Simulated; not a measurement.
# LuInAu, a composed functional: a self-consistent calculation at fixed positions

Program: an electronic-structure code (development build), plane waves with its own PAW datasets. The cell is a known structure type with other elements put in, at an estimated volume. It was generated, and needn't be a real material.

## Input

Lengths are in Å, energies in eV and positions fractional. Keys for the starting density, mixing and convergence are left out.

```yaml
crystal:
  lattice:
    - [0.0, 3.186053, 3.186053]
    - [3.186053, 0.0, 3.186053]
    - [3.186053, 3.186053, 0.0]
  atoms:
    - { symbol: Lu, position: [0.5, 0.5, 0.5] }
    - { symbol: In, position: [0.0, 0.0, 0.0] }
    - { symbol: Au, position: [0.25, 0.25, 0.25] }
kpoints:
  mp_grid: { grid: [3, 3, 3], shift: [0, 0, 0] }
magnetization:
  spin_polarized: false
scf:
  occupations: { method: methfessel_paxton, width: 0.0562 }
hamiltonian:
  pseudopotentials: { kind: paw }
  xc:
    exchange: pbe
    correlation: pbe
    exx: { coeff: 0.319, omega: 0.27 }
basis:
  ecutwfc: 420
```

## Result

The hybrid ran on the mesh above. Its free energy and density were then corrected to a 5×5×5 mesh, by adding the change that a PBE run showed between the two meshes.

- Free energy: -33489.6603 eV per cell, -11163.2201 eV per atom (its zero depends on the PAW datasets)
- Valence electrons: 57
- k-points at the start of the run: 4
- Spin: not polarised

Electrons near each atom are the smooth valence density's integral over a sphere (radii in Å: Lu 1.40, In 1.40, Au 1.40). The spheres may overlap, only waves up to 11 Å⁻¹ are summed, and the values aren't ionic charges.

| Atom | Electrons |
|---|---|
| Lu 1 | 22.96 |
| In 2 | 11.72 |
| Au 3 | 18.26 |

Long-wave Fourier components of the smooth valence density, as the integral over the cell of the density times exp(-iG·r), in electrons:

| h k l | d, Å | Re | Im |
|---|---|---|---|
| 0 0 1 | 3.679 | -10.2 | -13.7 |
| 0 1 0 | 3.679 | -10.2 | -13.7 |
| 1 0 0 | 3.679 | -10.2 | -13.7 |
| 1 1 1 | 3.679 | -10.2 | 13.7 |
| 0 1 1 | 3.186 | 13.4 | 0.00 |
| 1 0 1 | 3.186 | 13.4 | 0.00 |
| 1 1 0 | 3.186 | 13.4 | 0.00 |
| 0 1 -1 | 2.253 | 28.0 | 0.00 |
| 1 0 -1 | 2.253 | 28.0 | 0.00 |
| 1 1 2 | 2.253 | 28.0 | 0.00 |
| 1 2 1 | 2.253 | 28.0 | 0.00 |
| 1 -1 0 | 2.253 | 28.0 | 0.00 |
| 2 1 1 | 2.253 | 28.0 | 0.00 |
| 0 1 2 | 1.921 | -7.61 | 6.43 |

This state isn't known to be the ground state.
